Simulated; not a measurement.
# NaBiRb2Cl6, PBE: a self-consistent calculation at fixed positions

Program: an electronic-structure code (development build), plane waves with its own PAW datasets. The cell is a known structure type with other elements put in, at an estimated volume. It was generated, and needn't be a real material.

## Input

Lengths are in Å, energies in eV and positions fractional. Keys for the starting density, mixing and convergence are left out.

```yaml
crystal:
  lattice:
    - [0.0, 5.450481, 5.450481]
    - [5.450481, 0.0, 5.450481]
    - [5.450481, 5.450481, 0.0]
  atoms:
    - { symbol: Na, position: [0.0, 0.0, 0.0] }
    - { symbol: Bi, position: [0.5, 0.5, 0.5] }
    - { symbol: Rb, position: [0.25, 0.25, 0.25] }
    - { symbol: Rb, position: [0.75, 0.75, 0.75] }
    - { symbol: Cl, position: [0.7477, 0.2523, 0.2523] }
    - { symbol: Cl, position: [0.2523, 0.7477, 0.2523] }
    - { symbol: Cl, position: [0.2523, 0.7477, 0.7477] }
    - { symbol: Cl, position: [0.7477, 0.2523, 0.7477] }
    - { symbol: Cl, position: [0.2523, 0.2523, 0.7477] }
    - { symbol: Cl, position: [0.7477, 0.7477, 0.2523] }
kpoints:
  mp_grid: { grid: [3, 3, 3], shift: [0.0, 0.0, 0.0] }
magnetization:
  spin_polarized: false
scf:
  occupations: { method: gaussian, width: 0.095 }
  lower_state_search: "off"
hamiltonian:
  pseudopotentials: { kind: paw }
  xc: pbe
basis:
  ecutwfc: 420
```

## Result

- Free energy: -26910.4454 eV per cell, -2691.0445 eV per atom (its zero depends on the PAW datasets)
- Energy extrapolated to zero smearing: -26910.4454 eV per cell
- Valence electrons: 84
- k-points at the start of the run: 4
- Spin: not polarised

Electrons near each atom are the smooth valence density's integral over a sphere (radii in Å: Na 1.40, Bi 1.40, Rb 1.40, Cl 1.28). The spheres may overlap, only waves up to 11 Å⁻¹ are summed, and the values aren't ionic charges.

| Atom | Electrons |
|---|---|
| Na 1 | 8.28 |
| Bi 2 | 12.57 |
| Rb 3 | 7.41 |
| Rb 4 | 7.41 |
| Cl 5 | 6.21 |
| Cl 6 | 6.21 |
| Cl 7 | 6.21 |
| Cl 8 | 6.21 |
| Cl 9 | 6.21 |
| Cl 10 | 6.21 |

Long-wave Fourier components of the smooth valence density, as its integral over the cell times exp(-iG·r), in electrons:

| h k l | d, Å | Re | Im |
|---|---|---|---|
| 0 0 1 | 6.294 | -4.82 | 0.00 |
| 0 1 0 | 6.294 | -4.82 | 0.00 |
| 1 0 0 | 6.294 | -4.82 | 0.00 |
| 1 1 1 | 6.294 | -4.82 | 0.00 |
| 0 1 1 | 5.450 | 17.7 | 0.00 |
| 1 0 1 | 5.450 | 17.7 | 0.00 |
| 1 1 0 | 5.450 | 17.7 | 0.00 |
| 0 1 -1 | 3.854 | 18.2 | 0.00 |
| 1 0 -1 | 3.854 | 18.2 | 0.00 |
| 1 1 2 | 3.854 | 18.2 | 0.00 |
| 1 2 1 | 3.854 | 18.2 | 0.00 |
| 1 -1 0 | 3.854 | 18.2 | 0.00 |
| 2 1 1 | 3.854 | 18.2 | 0.00 |
| 0 1 2 | 3.287 | -1.54 | 0.00 |

This state isn't known to be the ground state.
